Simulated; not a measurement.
# CuRuF3, r2SCAN: a self-consistent calculation at fixed positions

Program: an electronic-structure code (development build), plane waves with its own PAW datasets. The cell is a known structure type with other elements put in, at an estimated volume. It was generated, and needn't be a real material.

## Input

Lengths are in Å, energies in eV and positions fractional. Keys for the starting density, mixing and convergence are left out.

```yaml
crystal:
  lattice:
    - [3.53439468, 0.0, 0.0]
    - [0.0, 3.53439468, 0.0]
    - [0.0, 0.0, 3.53439468]
  atoms:
    - { symbol: Cu, position: [0.5, 0.5, 0.5] }
    - { symbol: Ru, position: [0.0, 0.0, 0.0] }
    - { symbol: F, position: [0.5, 0.0, 0.0] }
    - { symbol: F, position: [0.0, 0.5, 0.0] }
    - { symbol: F, position: [0.0, 0.0, 0.5] }
kpoints:
  mp_grid: { grid: [5, 5, 5], shift: [0.5, 0.5, 0.5] }
magnetization:
  spin_polarized: false
scf:
  occupations: { method: gaussian, width: 0.015 }
  lower_state_search: "off"
hamiltonian:
  pseudopotentials: { kind: paw }
  xc: r2scan
basis:
  ecutwfc: 500
```

## Result

- Free energy: -14940.8677 eV per cell, -2988.1735 eV per atom (its zero depends on the PAW datasets)
- Energy extrapolated to zero smearing: -14940.8670 eV per cell
- Valence electrons: 56
- k-points at the start of the run: 10
- Spin: not polarised

Electrons near each atom are the smooth valence density's integral over a sphere (radii in Å: Cu 1.40, Ru 1.40, F 0.96). The spheres may overlap, only waves up to 11 Å⁻¹ are summed, and the values aren't ionic charges.

| Atom | Electrons |
|---|---|
| Cu 1 | 18.29 |
| Ru 2 | 18.41 |
| F 3 | 7.08 |
| F 4 | 7.08 |
| F 5 | 7.08 |

Long-wave Fourier components of the smooth valence density, as its integral over the cell times exp(-iG·r), in electrons:

| h k l | d, Å | Re | Im |
|---|---|---|---|
| 0 0 1 | 3.534 | 1.15 | 0.00 |
| 0 1 0 | 3.534 | 1.15 | 0.00 |
| 1 0 0 | 3.534 | 1.15 | 0.00 |
| 0 1 1 | 2.499 | 16.6 | 0.00 |
| 0 1 -1 | 2.499 | 16.6 | 0.00 |
| 1 0 1 | 2.499 | 16.6 | 0.00 |
| 1 0 -1 | 2.499 | 16.6 | 0.00 |
| 1 1 0 | 2.499 | 16.6 | 0.00 |
| 1 -1 0 | 2.499 | 16.6 | 0.00 |
| 1 1 1 | 2.041 | -17.9 | 0.00 |
| 1 1 -1 | 2.041 | -17.9 | 0.00 |
| 1 -1 1 | 2.041 | -17.9 | 0.00 |
| 1 -1 -1 | 2.041 | -17.9 | 0.00 |
| 0 0 2 | 1.767 | 25.4 | 0.00 |

This state isn't known to be the ground state.
